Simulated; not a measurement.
# GaV4Se8Mg, PBE: a self-consistent calculation at fixed positions

Program: an electronic-structure code (development build), plane waves with its own PAW datasets. The cell is a crystal's, with a point defect. It was generated, and needn't be a real material.

## Input

Lengths are in Å, energies in eV and positions fractional. Keys for the starting density, mixing and convergence are left out.

```yaml
crystal:
  lattice:
    - [-0.078693, 5.196735, 5.134231]
    - [5.126548, -0.160625, 5.216163]
    - [5.109215, 5.261333, -0.143291]
  atoms:
    - { symbol: Ga, position: [0.968427, 0.014032, 0.01454] }
    - { symbol: V, position: [0.604419, 0.591204, 0.57794] }
    - { symbol: V, position: [0.171711, 0.62324, 0.593174] }
    - { symbol: V, position: [0.59367, 0.6265, 0.149979] }
    - { symbol: V, position: [0.618088, 0.172806, 0.605527] }
    - { symbol: Se, position: [0.331381, 0.329892, 0.414429] }
    - { symbol: Se, position: [0.92136, 0.306874, 0.40831] }
    - { symbol: Se, position: [0.358281, 0.362719, 0.906874] }
    - { symbol: Se, position: [0.359999, 0.844291, 0.379397] }
    - { symbol: Se, position: [0.888725, 0.872131, 0.860478] }
    - { symbol: Se, position: [0.420613, 0.859627, 0.844258] }
    - { symbol: Se, position: [0.855656, 0.829691, 0.453154] }
    - { symbol: Se, position: [0.889727, 0.399938, 0.840089] }
    - { symbol: Mg, position: [0.61981, 0.070276, 0.250963] }
kpoints:
  mp_grid: { grid: [3, 3, 3], shift: [0.5, 0.5, 0.5] }
magnetization:
  spin_polarized: false
scf:
  occupations: { method: fermi_dirac, width: 0.1171 }
  lower_state_search: "off"
hamiltonian:
  pseudopotentials: { kind: paw }
  xc: pbe
basis:
  ecutwfc: 420
```

## Result

- Free energy: -61113.6819 eV per cell, -4365.2630 eV per atom (its zero depends on the PAW datasets)
- Energy extrapolated to zero smearing: -61113.4059 eV per cell
- Valence electrons: 203
- k-points at the start of the run: 14
- Spin: not polarised

Electrons near each atom are the smooth valence density's integral over a sphere (radii in Å: Ga 1.40, V 1.40, Se 1.40, Mg 1.40). The spheres may overlap, only waves up to 11 Å⁻¹ are summed, and the values aren't ionic charges.

| Atom | Electrons |
|---|---|
| Ga 1 | 12.32 |
| V 2 | 12.14 |
| V 3 | 12.42 |
| V 4 | 11.93 |
| V 5 | 12.13 |
| Se 6 | 15.12 |
| Se 7 | 15.02 |
| Se 8 | 14.97 |
| Se 9 | 15.52 |
| Se 10 | 15.12 |
| Se 11 | 14.99 |
| Se 12 | 15.19 |
| Se 13 | 15.02 |
| Mg 14 | 9.47 |

Long-wave Fourier components of the smooth valence density, as its integral over the cell times exp(-iG·r), in electrons:

| h k l | d, Å | Re | Im |
|---|---|---|---|
| 0 1 0 | 6.143 | 0.20 | 7.88 |
| 0 0 1 | 6.117 | -22.1 | 13.4 |
| 1 0 0 | 6.022 | -11.0 | 14.1 |
| 1 1 1 | 5.901 | -4.14 | -7.58 |
| 1 0 1 | 5.305 | 6.70 | 11.0 |
| 1 1 0 | 5.243 | 5.03 | 7.11 |
| 0 1 1 | 5.156 | 8.35 | -8.79 |
| 0 1 -1 | 3.812 | 15.0 | 8.38 |
| 1 -1 0 | 3.733 | 6.70 | 16.2 |
| 1 0 -1 | 3.699 | 7.63 | -6.25 |
| 1 1 2 | 3.663 | 17.6 | -2.16 |
| 1 2 1 | 3.654 | 24.0 | -6.72 |
| 2 1 1 | 3.652 | 7.94 | 9.29 |
| 1 -1 1 | 3.239 | 26.3 | -5.64 |

This state isn't known to be the ground state.
